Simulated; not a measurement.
# SrO6GeTe, PBE0: a self-consistent calculation at fixed positions

Program: an electronic-structure code (development build), plane waves with its own PAW datasets. The cell is strained, with displaced atoms. It was generated, and needn't be a real material.

## Input

Lengths are in Å, energies in eV and positions fractional. Keys for the starting density, mixing and convergence are left out.

```yaml
crystal:
  lattice:
    - [2.54876, 4.408618, 0.021716]
    - [-2.575199, 4.423883, 0.0097]
    - [0.012818, 0.019349, 5.448263]
  atoms:
    - { symbol: Sr, position: [0.00177, 0.000675, 0.996871] }
    - { symbol: O, position: [0.362405, 0.635488, 0.309228] }
    - { symbol: O, position: [0.00348, 0.370257, 0.3074] }
    - { symbol: O, position: [0.627299, 0.995191, 0.310405] }
    - { symbol: O, position: [0.99404, 0.606399, 0.693197] }
    - { symbol: O, position: [0.607505, 0.393393, 0.684273] }
    - { symbol: O, position: [0.390598, 0.977252, 0.679274] }
    - { symbol: Ge, position: [0.673319, 0.662125, 0.500584] }
    - { symbol: Te, position: [0.325915, 0.346401, 0.497699] }
kpoints:
  mp_grid: { grid: [3, 3, 2], shift: [0, 0, 0] }
magnetization:
  spin_polarized: false
scf:
  occupations: { method: fermi_dirac }
hamiltonian:
  pseudopotentials: { kind: paw }
  xc: pbe0
basis:
  ecutwfc: 420
```

## Result

The hybrid ran on the mesh above. Its free energy and density were then corrected to a 4×4×4 mesh, by adding the change that a PBE run showed between the two meshes.

- Free energy: -18230.6409 eV per cell, -2025.6268 eV per atom (its zero depends on the PAW datasets)
- Valence electrons: 76
- k-points at the start of the run: 10
- Spin: not polarised

Electrons near each atom are the smooth valence density's integral over a sphere (radii in Å: Sr 1.40, O 0.95, Ge 1.40, Te 1.40). The spheres may overlap, only waves up to 11 Å⁻¹ are summed, and the values aren't ionic charges.

| Atom | Electrons |
|---|---|
| Sr 1 | 7.97 |
| O 2 | 5.83 |
| O 3 | 5.83 |
| O 4 | 5.80 |
| O 5 | 5.87 |
| O 6 | 5.87 |
| O 7 | 5.82 |
| Ge 8 | 14.66 |
| Te 9 | 15.49 |

Long-wave Fourier components of the smooth valence density, as the integral over the cell of the density times exp(-iG·r), in electrons:

| h k l | d, Å | Re | Im |
|---|---|---|---|
| 0 0 1 | 5.448 | -30.1 | -0.25 |
| 0 1 0 | 4.444 | -10.8 | 0.94 |
| 1 0 0 | 4.420 | -8.80 | -0.77 |
| 1 1 0 | 4.416 | -9.43 | -0.24 |
| 1 0 1 | 3.446 | 16.2 | -0.57 |
| 0 1 -1 | 3.444 | 18.3 | 0.35 |
| 1 1 1 | 3.443 | 17.5 | 0.08 |
| 0 1 1 | 3.443 | 17.1 | -1.57 |
| 1 0 -1 | 3.420 | 17.3 | 0.70 |
| 1 1 -1 | 3.419 | 16.0 | 0.35 |
| 0 0 2 | 2.724 | 3.42 | -0.27 |
| 1 -1 0 | 2.562 | 8.61 | 1.73 |
| 1 2 0 | 2.559 | 10.1 | -0.86 |
| 2 1 0 | 2.546 | 8.51 | -1.60 |

This state isn't known to be the ground state.
